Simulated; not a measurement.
# Na4Zn2Sn2, PBE: a self-consistent calculation at fixed positions

Program: an electronic-structure code (development build), plane waves with its own PAW datasets. The cell is a known structure type with other elements put in, then strained and with its atoms displaced. It was generated, and needn't be a real material.

## Input

Lengths are in Å, energies in eV and positions fractional. Keys for the starting density, mixing and convergence are left out.

```yaml
crystal:
  lattice:
    - [4.668893, -0.001392, -0.007435]
    - [-2.335652, 4.034094, -0.002012]
    - [-0.015065, -0.013406, 9.42839]
  atoms:
    - { symbol: Na, position: [0.244755, 0.683594, 0.400289] }
    - { symbol: Na, position: [0.649422, 0.335438, 0.84995] }
    - { symbol: Na, position: [0.358222, 0.686475, 0.080254] }
    - { symbol: Na, position: [0.54688, 0.256234, 0.545316] }
    - { symbol: Zn, position: [0.957309, 0.027734, 0.238646] }
    - { symbol: Zn, position: [0.019086, 0.039491, 0.753569] }
    - { symbol: Sn, position: [0.233563, 0.583942, 0.775363] }
    - { symbol: Sn, position: [0.690184, 0.404116, 0.266888] }
kpoints:
  mp_grid: { grid: [5, 5, 2], shift: [0.0, 0.0, 0.5] }
magnetization:
  spin_polarized: false
scf:
  occupations: { method: gaussian, width: 0.0738 }
  lower_state_search: "off"
hamiltonian:
  pseudopotentials: { kind: paw }
  xc: pbe
basis:
  ecutwfc: 420
```

## Result

- Free energy: -24630.2026 eV per cell, -3078.7753 eV per atom (its zero depends on the PAW datasets)
- Energy extrapolated to zero smearing: -24630.2026 eV per cell
- Valence electrons: 88
- k-points at the start of the run: 25
- Spin: not polarised

Electrons near each atom are the smooth valence density's integral over a sphere (radii in Å: Na 1.40, Zn 1.40, Sn 1.40). The spheres may overlap, only waves up to 11 Å⁻¹ are summed, and the values aren't ionic charges.

| Atom | Electrons |
|---|---|
| Na 1 | 8.46 |
| Na 2 | 8.58 |
| Na 3 | 8.36 |
| Na 4 | 8.39 |
| Zn 5 | 11.26 |
| Zn 6 | 11.45 |
| Sn 7 | 12.58 |
| Sn 8 | 12.48 |

Long-wave Fourier components of the smooth valence density, as its integral over the cell times exp(-iG·r), in electrons:

| h k l | d, Å | Re | Im |
|---|---|---|---|
| 0 0 1 | 9.428 | -0.85 | 0.11 |
| 0 0 2 | 4.714 | -31.0 | 8.75 |
| 1 -1 0 | 4.042 | -4.97 | -0.94 |
| 1 0 0 | 4.040 | 0.48 | -4.23 |
| 0 1 0 | 4.033 | -8.25 | -4.86 |
| 1 0 -1 | 3.719 | -8.52 | -1.54 |
| 1 -1 -1 | 3.717 | 5.03 | 8.60 |
| 1 -1 1 | 3.713 | 0.24 | 8.86 |
| 0 1 -1 | 3.712 | -6.03 | 5.40 |
| 1 0 1 | 3.708 | 11.2 | 1.41 |
| 0 1 1 | 3.704 | 2.87 | 4.49 |
| 0 0 3 | 3.143 | -12.1 | -5.69 |
| 1 0 -2 | 3.074 | -19.9 | -8.14 |
| 1 -1 -2 | 3.071 | -18.9 | 4.70 |

This state isn't known to be the ground state.
